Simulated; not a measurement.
# La2Pt2Ge2, PBE +U with spin-orbit coupling: a self-consistent calculation at fixed positions

Program: an electronic-structure code (development build), plane waves with its own PAW datasets. The cell is a known structure type with other elements put in, then strained and with its atoms displaced. It was generated, and needn't be a real material.

## Input

Lengths are in Å, energies in eV and positions fractional. Keys for the starting density, mixing and convergence are left out.

```yaml
crystal:
  lattice:
    - [4.329598, 0.043713, -0.029715]
    - [-2.126943, 3.929251, 0.078078]
    - [-0.054345, 0.13351, 7.80965]
  atoms:
    - { symbol: La, position: [0.97598, 0.03171, 0.026107] }
    - { symbol: La, position: [0.969764, 0.003779, 0.531956] }
    - { symbol: Pt, position: [0.352836, 0.707877, 0.246063] }
    - { symbol: Pt, position: [0.668094, 0.339217, 0.752848] }
    - { symbol: Ge, position: [0.359314, 0.682681, 0.783759] }
    - { symbol: Ge, position: [0.695269, 0.333551, 0.290299] }
kpoints:
  mp_grid: { grid: [5, 5, 3], shift: [0.5, 0.0, 0.0] }
magnetization:
  noncollinear: true
  spin_orbit: true
scf:
  occupations: { method: fermi_dirac }
hamiltonian:
  pseudopotentials: { kind: paw_fr }
  xc: pbe
  hubbard:
    projectors: all-electron-ortho-atomic
    sites: [{ species: Pt, l: d, u_eff: 7.92 }]
basis:
  ecutwfc: 420
```

## Result

- Free energy: -46215.6254 eV per cell, -7702.6042 eV per atom (its zero depends on the PAW datasets)
- Energy extrapolated to zero smearing: -46215.5392 eV per cell
- Valence electrons: 86
- k-points at the start of the run: 38
- Spin: spinor wavefunctions, with every site's spin moment under 0.01 μB

Electrons near each atom are the smooth valence density's integral over a sphere (radii in Å: La 1.40, Pt 1.40, Ge 1.40). The spheres may overlap, only waves up to 11 Å⁻¹ are summed, and the values aren't ionic charges.

| Atom | Electrons |
|---|---|
| La 1 | 8.20 |
| La 2 | 8.20 |
| Pt 3 | 17.26 |
| Pt 4 | 17.29 |
| Ge 5 | 13.09 |
| Ge 6 | 13.07 |

Eigenvalues of the Hubbard occupation matrices (spin and orbital together):

- Pt 3 5d: 0.89 0.89 0.92 0.92 0.93 0.93 0.94 0.94 0.96 0.96
- Pt 4 5d: 0.89 0.89 0.92 0.92 0.93 0.93 0.94 0.94 0.96 0.96

Long-wave Fourier components of the smooth valence density, as its integral over the cell times exp(-iG·r), in electrons:

| h k l | d, Å | Re | Im |
|---|---|---|---|
| 0 0 1 | 7.806 | 0.25 | 0.46 |
| 0 1 0 | 3.949 | -9.21 | 0.81 |
| 0 0 2 | 3.903 | -35.6 | 5.57 |
| 1 0 0 | 3.828 | -14.0 | 4.75 |
| 1 -1 0 | 3.764 | -15.5 | 3.38 |
| 0 1 1 | 3.572 | 4.61 | 1.25 |
| 0 1 -1 | 3.477 | -4.13 | 5.85 |
| 1 0 1 | 3.442 | -4.02 | -5.96 |
| 1 0 -1 | 3.433 | 2.53 | -2.88 |
| 1 -1 -1 | 3.429 | -3.56 | 0.79 |
| 1 -1 1 | 3.354 | 3.95 | 8.42 |
| 0 1 2 | 2.823 | 23.3 | -9.12 |
| 1 -1 -2 | 2.749 | 24.5 | 8.05 |
| 1 0 2 | 2.738 | 23.5 | -6.90 |

This state isn't known to be the ground state.
